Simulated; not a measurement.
# V2Zr2Si2, a composed functional: a self-consistent calculation at fixed positions

Program: an electronic-structure code (development build), plane waves with its own PAW datasets. The cell matches entry 9008332 of the Crystallography Open Database, at 1.005 times its volume per atom.

## Input

Lengths are in Å, energies in eV and positions fractional. Keys for the starting density, mixing and convergence are left out.

```yaml
crystal:
  lattice:
    - [3.70114453, 0.0, 0.0]
    - [0.0, 3.70114453, 0.0]
    - [0.0, 0.0, 7.22399305]
  atoms:
    - { symbol: V, position: [0.0, 0.0, 0.0], spin: 2.0 }
    - { symbol: V, position: [0.5, 0.5, 0.0], spin: -2.0 }
    - { symbol: Zr, position: [0.5, 0.0, 0.64] }
    - { symbol: Zr, position: [0.0, 0.5, 0.36] }
    - { symbol: Si, position: [0.5, 0.0, 0.255] }
    - { symbol: Si, position: [0.0, 0.5, 0.745] }
kpoints:
  mp_grid: { grid: [5, 5, 3], shift: [0, 0, 0] }
magnetization:
  spin_polarized: true
scf:
  occupations: { method: fermi_dirac }
hamiltonian:
  pseudopotentials: { kind: paw }
  xc:
    exchange: hjs_pbesol
    correlation: pbesol
    exx: { coeff: 0.174, omega: 0.265 }
basis:
  ecutwfc: 420
```

## Result

- Free energy: -15315.7788 eV per cell, -2552.6298 eV per atom (its zero depends on the PAW datasets)
- Energy extrapolated to zero smearing: -15315.7310 eV per cell
- Valence electrons: 58
- k-points at the start of the run: 12
- Spin: collinear
- Total spin moment of the cell: about 0.0 μB

Electrons near each atom are the smooth valence density's integral over a sphere (radii in Å: V 1.40, Zr 1.40, Si 1.40). The spheres may overlap, only waves up to 11 Å⁻¹ are summed, and the values aren't ionic charges. The spin moments are the program's own, from other spheres that don't overlap.

| Atom | Electrons | Spin moment, μB |
|---|---|---|
| V 1 | 12.34 | 1.10 |
| V 2 | 12.34 | -1.10 |
| Zr 3 | 10.08 | 0.00 |
| Zr 4 | 10.08 | 0.00 |
| Si 5 | 3.74 | 0.00 |
| Si 6 | 3.74 | 0.00 |

Long-wave Fourier components of the smooth valence density, as its integral over the cell times exp(-iG·r), in electrons:

| h k l | d, Å | Re | Im |
|---|---|---|---|
| 0 0 1 | 7.224 | 10.3 | 0.00 |
| 0 0 2 | 3.612 | 12.8 | 0.00 |
| 0 1 1 | 3.294 | 0.00 | 7.28 |
| 0 1 -1 | 3.294 | 0.00 | -7.28 |
| 1 0 1 | 3.294 | 0.00 | -7.28 |
| 1 0 -1 | 3.294 | 0.00 | 7.28 |
| 1 1 0 | 2.617 | 3.68 | 0.00 |
| 1 -1 0 | 2.617 | 3.68 | 0.00 |
| 0 1 2 | 2.585 | 0.00 | -9.35 |
| 0 1 -2 | 2.585 | 0.00 | 9.35 |
| 1 0 2 | 2.585 | 0.00 | 9.35 |
| 1 0 -2 | 2.585 | 0.00 | -9.35 |
| 1 1 1 | 2.461 | 19.7 | 0.00 |
| 1 1 -1 | 2.461 | 19.7 | 0.00 |

This state isn't known to be the ground state.
